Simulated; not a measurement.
# S2Te2Yb2, r2SCAN with spin-orbit coupling: a self-consistent calculation at fixed positions

Program: an electronic-structure code (development build), plane waves with its own PAW datasets. The cell is a known structure type with other elements put in, at an estimated volume. It was generated, and needn't be a real material.

## Input

Lengths are in Å, energies in eV and positions fractional. Keys for the starting density, mixing and convergence are left out.

```yaml
crystal:
  lattice:
    - [4.211111, 0.0, 0.0]
    - [0.0, 4.211111, 0.0]
    - [0.0, 0.0, 7.45966]
  atoms:
    - { symbol: S, position: [0.25, 0.25, 0.647] }
    - { symbol: S, position: [0.75, 0.75, 0.353] }
    - { symbol: Te, position: [0.75, 0.25, 0.0] }
    - { symbol: Te, position: [0.25, 0.75, 0.0] }
    - { symbol: Yb, position: [0.25, 0.25, 0.22943], spin: 1, spin_axis: [0.0, 0.0, 1.0] }
    - { symbol: Yb, position: [0.75, 0.75, 0.77057], spin: 1, spin_axis: [0.0, 0.0, 1.0] }
kpoints:
  mp_grid: { grid: [4, 4, 3], shift: [0.5, 0.5, 0.5] }
magnetization:
  noncollinear: true
  spin_orbit: true
scf:
  occupations: { method: gaussian, width: 0.0969 }
hamiltonian:
  pseudopotentials: { kind: paw_fr }
  xc: r2scan
basis:
  ecutwfc: 500
```

## Result

- Free energy: -43344.8016 eV per cell, -7224.1336 eV per atom (its zero depends on the PAW datasets)
- Energy extrapolated to zero smearing: -43344.7798 eV per cell
- Valence electrons: 92
- k-points at the start of the run: 6
- Spin: spinor wavefunctions
- Total spin moment of the cell: about (0.0, 0.0, 0.6) μB

Electrons near each atom are the smooth valence density's integral over a sphere (radii in Å: S 1.32, Te 1.40, Yb 1.40). The spheres may overlap, only waves up to 11 Å⁻¹ are summed, and the values aren't ionic charges. The spin moments are the program's own, under a smooth weight round each atom that overlaps its neighbours', so an atom can show some of a neighbour's spin and they needn't add up to the total.

| Atom | Electrons | Spin moment (x, y, z), μB |
|---|---|---|
| S 1 | 5.21 | 0.00, 0.00, 0.03 |
| S 2 | 5.21 | 0.00, 0.00, 0.03 |
| Te 3 | 14.56 | 0.00, 0.00, 0.00 |
| Te 4 | 14.56 | 0.00, 0.00, 0.00 |
| Yb 5 | 22.26 | 0.00, 0.00, 0.23 |
| Yb 6 | 22.26 | 0.00, 0.00, 0.23 |

Long-wave Fourier components of the smooth valence density, as its integral over the cell times exp(-iG·r), in electrons:

| h k l | d, Å | Re | Im |
|---|---|---|---|
| 0 0 1 | 7.460 | 28.1 | 0.00 |
| 0 0 2 | 3.730 | -15.3 | 0.00 |
| 0 1 1 | 3.667 | -30.4 | 0.00 |
| 0 1 -1 | 3.667 | 30.4 | 0.00 |
| 1 0 1 | 3.667 | -30.4 | 0.00 |
| 1 0 -1 | 3.667 | 30.4 | 0.00 |
| 1 1 0 | 2.978 | -19.0 | 0.00 |
| 1 -1 0 | 2.978 | 19.0 | 0.00 |
| 0 1 2 | 2.792 | -12.7 | 0.00 |
| 0 1 -2 | 2.792 | 12.7 | 0.00 |
| 1 0 2 | 2.792 | -12.7 | 0.00 |
| 1 0 -2 | 2.792 | 12.7 | 0.00 |
| 1 1 1 | 2.765 | 16.1 | 0.00 |
| 1 1 -1 | 2.765 | 16.1 | 0.00 |

This state isn't known to be the ground state.
